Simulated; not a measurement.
# Al4O6, a composed functional: a self-consistent calculation at fixed positions

Program: an electronic-structure code (development build), plane waves with its own PAW datasets. The cell is a known structure type with other elements put in, at an estimated volume, with no exact symmetry. It was generated, and needn't be a real material.

## Input

Lengths are in Å, energies in eV and positions fractional. Keys for the starting density, mixing and convergence are left out.

```yaml
crystal:
  lattice:
    - [4.67443012, -0.00246899, 0.00242521]
    - [-2.33935316, 4.07112761, 0.00257349]
    - [0.00363433, -2.70927745, 4.27419223]
  atoms:
    - { symbol: Al, position: [0.361884, 0.724119, 0.050734] }
    - { symbol: Al, position: [0.214588, 0.360952, 0.465535] }
    - { symbol: Al, position: [0.651991, 0.278077, 0.924728] }
    - { symbol: Al, position: [0.861637, 0.715448, 0.575418] }
    - { symbol: O, position: [0.526342, 0.43229, 0.702775] }
    - { symbol: O, position: [0.225154, 0.796487, 0.774167] }
    - { symbol: O, position: [0.983954, 0.235087, 0.790757] }
    - { symbol: O, position: [0.444293, 0.496755, 0.243819] }
    - { symbol: O, position: [0.791667, 0.169367, 0.248763] }
    - { symbol: O, position: [0.086174, 0.868013, 0.268428] }
kpoints:
  mp_grid: { grid: [5, 5, 4], shift: [0.5, 0.5, 0.5] }
magnetization:
  spin_polarized: false
scf:
  occupations: { method: cold, width: 0.2275 }
  lower_state_search: "off"
hamiltonian:
  pseudopotentials: { kind: paw }
  xc: { exchange: slater, correlation: lda }
basis:
  ecutwfc: 420
```

## Result

- Free energy: -5396.7858 eV per cell, -539.6786 eV per atom (its zero depends on the PAW datasets)
- Energy extrapolated to zero smearing: -5396.7858 eV per cell
- Valence electrons: 48
- k-points at the start of the run: 50
- Spin: not polarised

Electrons near each atom are the smooth valence density's integral over a sphere (radii in Å: Al 1.40, O 0.95). The spheres may overlap, only waves up to 11 Å⁻¹ are summed, and the values aren't ionic charges.

| Atom | Electrons |
|---|---|
| Al 1 | 4.56 |
| Al 2 | 5.64 |
| Al 3 | 3.82 |
| Al 4 | 3.87 |
| O 5 | 5.99 |
| O 6 | 5.99 |
| O 7 | 5.94 |
| O 8 | 5.92 |
| O 9 | 5.86 |
| O 10 | 5.86 |

Long-wave Fourier components of the smooth valence density, as its integral over the cell times exp(-iG·r), in electrons:

| h k l | d, Å | Re | Im |
|---|---|---|---|
| 0 0 1 | 4.277 | 0.18 | -0.14 |
| 0 1 -1 | 3.877 | 0.19 | 2.98 |
| 1 -1 0 | 3.867 | 1.69 | 0.34 |
| 1 0 0 | 3.866 | 1.48 | -3.34 |
| 0 1 0 | 3.439 | -2.67 | -2.87 |
| 1 -1 1 | 3.428 | -2.63 | -0.17 |
| 1 0 -1 | 3.423 | -2.43 | -0.50 |
| 1 0 1 | 2.517 | 4.57 | -0.36 |
| 0 1 -2 | 2.517 | 1.28 | -1.54 |
| 1 -1 -1 | 2.516 | -2.27 | 4.07 |
| 1 -2 1 | 2.348 | -11.6 | 1.19 |
| 1 1 -1 | 2.345 | -6.74 | 1.32 |
| 2 -1 0 | 2.337 | -12.3 | 1.54 |
| 0 1 1 | 2.172 | 1.64 | -2.53 |

This state isn't known to be the ground state.
